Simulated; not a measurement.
# Fe2O2Br2, PBE with spin-orbit coupling: a self-consistent calculation at fixed positions

Program: an electronic-structure code (development build), plane waves with its own PAW datasets. The cell is a known structure type with other elements put in, at an estimated volume. It was generated, and needn't be a real material.

## Input

Lengths are in Å, energies in eV and positions fractional. Keys for the starting density, mixing and convergence are left out.

```yaml
crystal:
  lattice:
    - [3.718561, 0.0, 0.0]
    - [0.0, 3.423983, 0.0]
    - [0.0, 0.0, 8.374863]
  atoms:
    - { symbol: Fe, position: [0.25, 0.75, 0.1108], spin: 4, spin_axis: [0.0, 0.0, 1.0] }
    - { symbol: Fe, position: [0.75, 0.25, 0.8892], spin: -4, spin_axis: [0.0, 0.0, 1.0] }
    - { symbol: O, position: [0.25, 0.25, 0.945] }
    - { symbol: O, position: [0.75, 0.75, 0.055] }
    - { symbol: Br, position: [0.25, 0.25, 0.328] }
    - { symbol: Br, position: [0.75, 0.75, 0.672] }
kpoints:
  mp_grid: { grid: [5, 5, 2], shift: [0.0, 0.5, 0.5] }
magnetization:
  noncollinear: true
  spin_orbit: true
scf:
  occupations: { method: fermi_dirac, width: 0.0217 }
hamiltonian:
  pseudopotentials: { kind: paw_fr }
  xc: pbe
basis:
  ecutwfc: 420
```

## Result

- Free energy: -15663.2552 eV per cell, -2610.5425 eV per atom (its zero depends on the PAW datasets)
- Energy extrapolated to zero smearing: -15663.2533 eV per cell
- Valence electrons: 58
- k-points at the start of the run: 13
- Spin: spinor wavefunctions
- Total spin moment of the cell: about (0.0, 0.0, 0.0) μB

Electrons near each atom are the smooth valence density's integral over a sphere (radii in Å: Fe 1.40, O 0.95, Br 1.40). The spheres may overlap, only waves up to 11 Å⁻¹ are summed, and the values aren't ionic charges. The spin moments are the program's own, under a smooth weight round each atom that overlaps its neighbours', so an atom can show some of a neighbour's spin and they needn't add up to the total.

| Atom | Electrons | Spin moment (x, y, z), μB |
|---|---|---|
| Fe 1 | 15.68 | 0.00, 0.00, 3.63 |
| Fe 2 | 15.68 | 0.00, 0.00, -3.63 |
| O 3 | 5.69 | 0.00, 0.00, -0.34 |
| O 4 | 5.69 | 0.00, 0.00, 0.34 |
| Br 5 | 6.10 | 0.00, 0.00, 0.23 |
| Br 6 | 6.10 | 0.00, 0.00, -0.23 |

Long-wave Fourier components of the smooth valence density, as its integral over the cell times exp(-iG·r), in electrons:

| h k l | d, Å | Re | Im |
|---|---|---|---|
| 0 0 1 | 8.375 | 28.1 | 0.00 |
| 0 0 2 | 4.187 | 7.55 | 0.00 |
| 1 0 1 | 3.399 | -18.2 | 0.00 |
| 1 0 -1 | 3.399 | 18.2 | 0.00 |
| 0 1 1 | 3.169 | 12.3 | 0.00 |
| 0 1 -1 | 3.169 | -12.3 | 0.00 |
| 0 0 3 | 2.792 | -1.46 | 0.00 |
| 1 0 2 | 2.780 | -11.8 | 0.00 |
| 1 0 -2 | 2.780 | 11.8 | 0.00 |
| 0 1 2 | 2.651 | 29.3 | 0.00 |
| 0 1 -2 | 2.651 | -29.3 | 0.00 |
| 1 1 0 | 2.519 | 8.52 | 0.00 |
| 1 -1 0 | 2.519 | -8.52 | 0.00 |
| 1 1 1 | 2.412 | 9.48 | 0.00 |

This state isn't known to be the ground state.
